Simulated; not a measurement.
# Os4Tl2, a composed functional: a self-consistent calculation at fixed positions

Program: an electronic-structure code (development build), plane waves with its own PAW datasets. The cell is a known structure type with other elements put in, at an estimated volume. It was generated, and needn't be a real material.

## Input

Lengths are in Å, energies in eV and positions fractional. Keys for the starting density, mixing and convergence are left out.

```yaml
crystal:
  lattice:
    - [0.0, 3.899988, 3.899988]
    - [3.899988, 0.0, 3.899988]
    - [3.899988, 3.899988, 0.0]
  atoms:
    - { symbol: Os, position: [0.625, 0.625, 0.625] }
    - { symbol: Os, position: [0.125, 0.625, 0.625] }
    - { symbol: Os, position: [0.625, 0.625, 0.125] }
    - { symbol: Os, position: [0.625, 0.125, 0.625] }
    - { symbol: Tl, position: [0.0, 0.0, 0.0] }
    - { symbol: Tl, position: [0.25, 0.25, 0.25] }
kpoints:
  mp_grid: { grid: [4, 4, 4], shift: [0.0, 0.0, 0.0] }
magnetization:
  spin_polarized: false
scf:
  occupations: { method: fermi_dirac }
  lower_state_search: "off"
hamiltonian:
  pseudopotentials: { kind: paw }
  xc: { exchange: { rpw86: 0.46, slater: 0.54 }, correlation: vwn5 }
basis:
  ecutwfc: 420
```

## Result

- Free energy: -67994.5941 eV per cell, -11332.4323 eV per atom (its zero depends on the PAW datasets)
- Energy extrapolated to zero smearing: -67994.4013 eV per cell
- Valence electrons: 90
- k-points at the start of the run: 8
- Spin: not polarised

Electrons near each atom are the smooth valence density's integral over a sphere (radii in Å: Os 1.40, Tl 1.40). The spheres may overlap, only waves up to 11 Å⁻¹ are summed, and the values aren't ionic charges.

| Atom | Electrons |
|---|---|
| Os 1 | 14.69 |
| Os 2 | 14.69 |
| Os 3 | 14.69 |
| Os 4 | 14.69 |
| Tl 5 | 11.29 |
| Tl 6 | 11.29 |

Long-wave Fourier components of the smooth valence density, as its integral over the cell times exp(-iG·r), in electrons:

| h k l | d, Å | Re | Im |
|---|---|---|---|
| 0 0 1 | 4.503 | -7.74 | 7.74 |
| 0 1 0 | 4.503 | -7.74 | 7.74 |
| 1 0 0 | 4.503 | -7.74 | 7.74 |
| 1 1 1 | 4.503 | -7.74 | -7.74 |
| 0 1 -1 | 2.758 | 12.5 | 0.00 |
| 1 0 -1 | 2.758 | 12.5 | 0.00 |
| 1 1 2 | 2.758 | 12.5 | 0.00 |
| 1 2 1 | 2.758 | 12.5 | 0.00 |
| 1 -1 0 | 2.758 | 12.5 | 0.00 |
| 2 1 1 | 2.758 | 12.5 | 0.00 |
| 0 1 2 | 2.352 | 14.5 | 14.5 |
| 0 2 1 | 2.352 | 14.5 | 14.5 |
| 1 0 2 | 2.352 | 14.5 | 14.5 |
| 1 1 -1 | 2.352 | 14.5 | -14.5 |

This state isn't known to be the ground state.
